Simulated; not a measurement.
# Si8Hf4, PBE: a self-consistent calculation at fixed positions

Program: an electronic-structure code (development build), plane waves with its own PAW datasets. The cell is strained, with displaced atoms. It was generated, and needn't be a real material.

## Input

Lengths are in Å, energies in eV and positions fractional. Keys for the starting density, mixing and convergence are left out.

```yaml
crystal:
  lattice:
    - [3.605765, -0.010114, -0.016368]
    - [1.839176, -6.97869, -3.553201]
    - [0.032459, -0.011294, -7.067437]
  atoms:
    - { symbol: Si, position: [0.463507, 0.107182, 0.320401] }
    - { symbol: Si, position: [0.41385, 0.127497, 0.813032] }
    - { symbol: Si, position: [0.549281, 0.884737, 0.179813] }
    - { symbol: Si, position: [0.537306, 0.887442, 0.67543] }
    - { symbol: Hf, position: [0.148017, 0.786401, 0.510092] }
    - { symbol: Hf, position: [0.086675, 0.780432, 0.993109] }
    - { symbol: Hf, position: [0.937832, 0.215131, 0.03084] }
    - { symbol: Hf, position: [0.871269, 0.209938, 0.538526] }
    - { symbol: Si, position: [0.825672, 0.494125, 0.109085] }
    - { symbol: Si, position: [0.742165, 0.493631, 0.632137] }
    - { symbol: Si, position: [0.304326, 0.514845, 0.366576] }
    - { symbol: Si, position: [0.279678, 0.512508, 0.86766] }
kpoints:
  mp_grid: { grid: [5, 3, 3], shift: [0.5, 0.5, 0.0] }
magnetization:
  spin_polarized: false
scf:
  occupations: { method: fermi_dirac }
  lower_state_search: "off"
hamiltonian:
  pseudopotentials: { kind: paw }
  xc: pbe
basis:
  ecutwfc: 420
```

## Result

- Free energy: -67975.3598 eV per cell, -5664.6133 eV per atom (its zero depends on the PAW datasets)
- Energy extrapolated to zero smearing: -67975.3150 eV per cell
- Valence electrons: 136
- k-points at the start of the run: 23
- Spin: not polarised

Electrons near each atom are the smooth valence density's integral over a sphere (radii in Å: Si 1.40, Hf 1.40). The spheres may overlap, only waves up to 11 Å⁻¹ are summed, and the values aren't ionic charges.

| Atom | Electrons |
|---|---|
| Si 1 | 3.91 |
| Si 2 | 3.89 |
| Si 3 | 3.81 |
| Si 4 | 4.03 |
| Hf 5 | 24.58 |
| Hf 6 | 24.49 |
| Hf 7 | 24.52 |
| Hf 8 | 24.44 |
| Si 9 | 3.83 |
| Si 10 | 3.80 |
| Si 11 | 3.69 |
| Si 12 | 3.94 |

Long-wave Fourier components of the smooth valence density, as its integral over the cell times exp(-iG·r), in electrons:

| h k l | d, Å | Re | Im |
|---|---|---|---|
| 0 1 0 | 6.968 | 17.8 | 0.48 |
| 0 1 1 | 6.311 | -3.14 | 0.14 |
| 0 0 1 | 6.295 | 0.39 | 3.95 |
| 0 2 1 | 3.888 | -1.60 | -3.16 |
| 0 1 -1 | 3.876 | -0.74 | -0.76 |
| 0 1 2 | 3.534 | 1.00 | -0.54 |
| 1 1 0 | 3.495 | 52.8 | -3.52 |
| 1 0 0 | 3.486 | 52.5 | -4.56 |
| 0 2 0 | 3.484 | -62.1 | -2.06 |
| 1 1 1 | 3.224 | -11.7 | 3.81 |
| 1 0 -1 | 3.200 | 10.2 | -1.91 |
| 0 2 2 | 3.156 | -64.3 | 14.1 |
| 0 0 2 | 3.147 | 65.1 | -16.1 |
| 1 2 1 | 2.933 | -14.1 | 0.79 |

This state isn't known to be the ground state.
